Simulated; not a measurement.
# Na2O8Pt6, r2SCAN: a self-consistent calculation at fixed positions

Program: an electronic-structure code (development build), plane waves with its own PAW datasets. The cell matches entry 1539928 of the Crystallography Open Database, at 0.975 times its volume per atom.

## Input

Lengths are in Å, energies in eV and positions fractional. Keys for the starting density, mixing and convergence are left out.

```yaml
crystal:
  lattice:
    - [5.640731, 0.0, 0.0]
    - [0.0, 5.640731, 0.0]
    - [0.0, 0.0, 5.640731]
  atoms:
    - { symbol: Na, position: [0.0, 0.0, 0.0] }
    - { symbol: Na, position: [0.5, 0.5, 0.5] }
    - { symbol: O, position: [0.25, 0.25, 0.25] }
    - { symbol: O, position: [0.25, 0.75, 0.75] }
    - { symbol: O, position: [0.75, 0.75, 0.25] }
    - { symbol: O, position: [0.75, 0.25, 0.75] }
    - { symbol: O, position: [0.75, 0.75, 0.75] }
    - { symbol: O, position: [0.75, 0.25, 0.25] }
    - { symbol: O, position: [0.25, 0.25, 0.75] }
    - { symbol: O, position: [0.25, 0.75, 0.25] }
    - { symbol: Pt, position: [0.25, 0.0, 0.5] }
    - { symbol: Pt, position: [0.5, 0.75, 0.0] }
    - { symbol: Pt, position: [0.75, 0.0, 0.5] }
    - { symbol: Pt, position: [0.5, 0.25, 0.0] }
    - { symbol: Pt, position: [0.0, 0.5, 0.75] }
    - { symbol: Pt, position: [0.0, 0.5, 0.25] }
kpoints:
  mp_grid: { grid: [3, 3, 3], shift: [0.5, 0.5, 0.5] }
magnetization:
  spin_polarized: false
scf:
  occupations: { method: fermi_dirac }
  lower_state_search: "off"
hamiltonian:
  pseudopotentials: { kind: paw }
  xc: r2scan
basis:
  ecutwfc: 500
```

## Result

- Free energy: -82739.7634 eV per cell, -5171.2352 eV per atom (its zero depends on the PAW datasets)
- Energy extrapolated to zero smearing: -82739.6501 eV per cell
- Valence electrons: 174
- k-points at the start of the run: 4
- Spin: not polarised

Electrons near each atom are the smooth valence density's integral over a sphere (radii in Å: Na 1.40, O 0.95, Pt 1.40). The spheres may overlap, only waves up to 11 Å⁻¹ are summed, and the values aren't ionic charges.

| Atom | Electrons |
|---|---|
| Na 1 | 8.52 |
| Na 2 | 8.52 |
| O 3 | 5.80 |
| O 4 | 5.80 |
| O 5 | 5.80 |
| O 6 | 5.80 |
| O 7 | 5.80 |
| O 8 | 5.80 |
| O 9 | 5.80 |
| O 10 | 5.80 |
| Pt 11 | 17.40 |
| Pt 12 | 17.40 |
| Pt 13 | 17.40 |
| Pt 14 | 17.40 |
| Pt 15 | 17.40 |
| Pt 16 | 17.40 |

Long-wave Fourier components of the smooth valence density, as its integral over the cell times exp(-iG·r), in electrons:

| h k l | d, Å | Re | Im |
|---|---|---|---|
| 0 1 1 | 3.989 | -11.7 | 0.00 |
| 0 1 -1 | 3.989 | -11.7 | 0.00 |
| 1 0 1 | 3.989 | -11.7 | 0.00 |
| 1 0 -1 | 3.989 | -11.7 | 0.00 |
| 1 1 0 | 3.989 | -11.7 | 0.00 |
| 1 -1 0 | 3.989 | -11.7 | 0.00 |
| 0 0 2 | 2.820 | -0.09 | 0.00 |
| 0 2 0 | 2.820 | -0.09 | 0.00 |
| 2 0 0 | 2.820 | -0.09 | 0.00 |
| 0 1 2 | 2.523 | 35.9 | 0.00 |
| 0 1 -2 | 2.523 | 35.9 | 0.00 |
| 0 2 1 | 2.523 | -35.9 | 0.00 |
| 0 2 -1 | 2.523 | -35.9 | 0.00 |
| 1 0 2 | 2.523 | -35.9 | 0.00 |

This state isn't known to be the ground state.
